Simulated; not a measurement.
# Ta3N3, BLYP: a self-consistent calculation at fixed positions

Program: an electronic-structure code (development build), plane waves with its own PAW datasets. The cell matches entry 2106407 of the Crystallography Open Database, at 0.967 times its volume per atom.

## Input

Lengths are in Å, energies in eV and positions fractional. Keys for the starting density, mixing and convergence are left out.

```yaml
crystal:
  lattice:
    - [5.1375626, 0.0, 0.0]
    - [-2.5687813, 4.4492617, 0.0]
    - [0.0, 0.0, 2.87826111]
  atoms:
    - { symbol: Ta, position: [0.3333, 0.6667, 0.5] }
    - { symbol: Ta, position: [0.6667, 0.3333, 0.5] }
    - { symbol: Ta, position: [0.0, 0.0, 0.0] }
    - { symbol: "N", position: [0.3928, 0.0, 0.0] }
    - { symbol: "N", position: [0.6072, 0.6072, 0.0] }
    - { symbol: "N", position: [0.0, 0.3928, 0.0] }
kpoints:
  mp_grid: { grid: [4, 4, 6], shift: [0.0, 0.0, 0.0] }
magnetization:
  spin_polarized: false
scf:
  occupations: { method: fermi_dirac }
  lower_state_search: "off"
hamiltonian:
  pseudopotentials: { kind: paw }
  xc: blyp
basis:
  ecutwfc: 420
```

## Result

- Free energy: -31030.9742 eV per cell, -5171.8290 eV per atom (its zero depends on the PAW datasets)
- Energy extrapolated to zero smearing: -31030.9581 eV per cell
- Valence electrons: 54
- k-points at the start of the run: 28
- Spin: not polarised

Electrons near each atom are the smooth valence density's integral over a sphere (radii in Å: Ta 1.40, N 1.02). The spheres may overlap, only waves up to 11 Å⁻¹ are summed, and the values aren't ionic charges.

| Atom | Electrons |
|---|---|
| Ta 1 | 11.80 |
| Ta 2 | 11.80 |
| Ta 3 | 11.75 |
| N 4 | 5.25 |
| N 5 | 5.25 |
| N 6 | 5.25 |

Long-wave Fourier components of the smooth valence density, as its integral over the cell times exp(-iG·r), in electrons:

| h k l | d, Å | Re | Im |
|---|---|---|---|
| 0 1 0 | 4.449 | -2.29 | 0.00 |
| 1 0 0 | 4.449 | -2.29 | 0.00 |
| 1 -1 0 | 4.449 | -2.30 | 0.00 |
| 0 0 1 | 2.878 | 3.55 | 0.00 |
| 1 1 0 | 2.569 | 12.1 | -6.67 |
| 1 -2 0 | 2.569 | 12.1 | -6.67 |
| 2 -1 0 | 2.569 | 12.1 | 6.67 |
| 0 1 1 | 2.417 | 8.12 | 0.00 |
| 0 1 -1 | 2.417 | 8.12 | 0.00 |
| 1 0 1 | 2.417 | 8.12 | 0.00 |
| 1 0 -1 | 2.417 | 8.12 | 0.00 |
| 1 -1 1 | 2.417 | 8.12 | 0.00 |
| 1 -1 -1 | 2.417 | 8.12 | 0.00 |
| 0 2 0 | 2.225 | 3.71 | 0.00 |

This state isn't known to be the ground state.
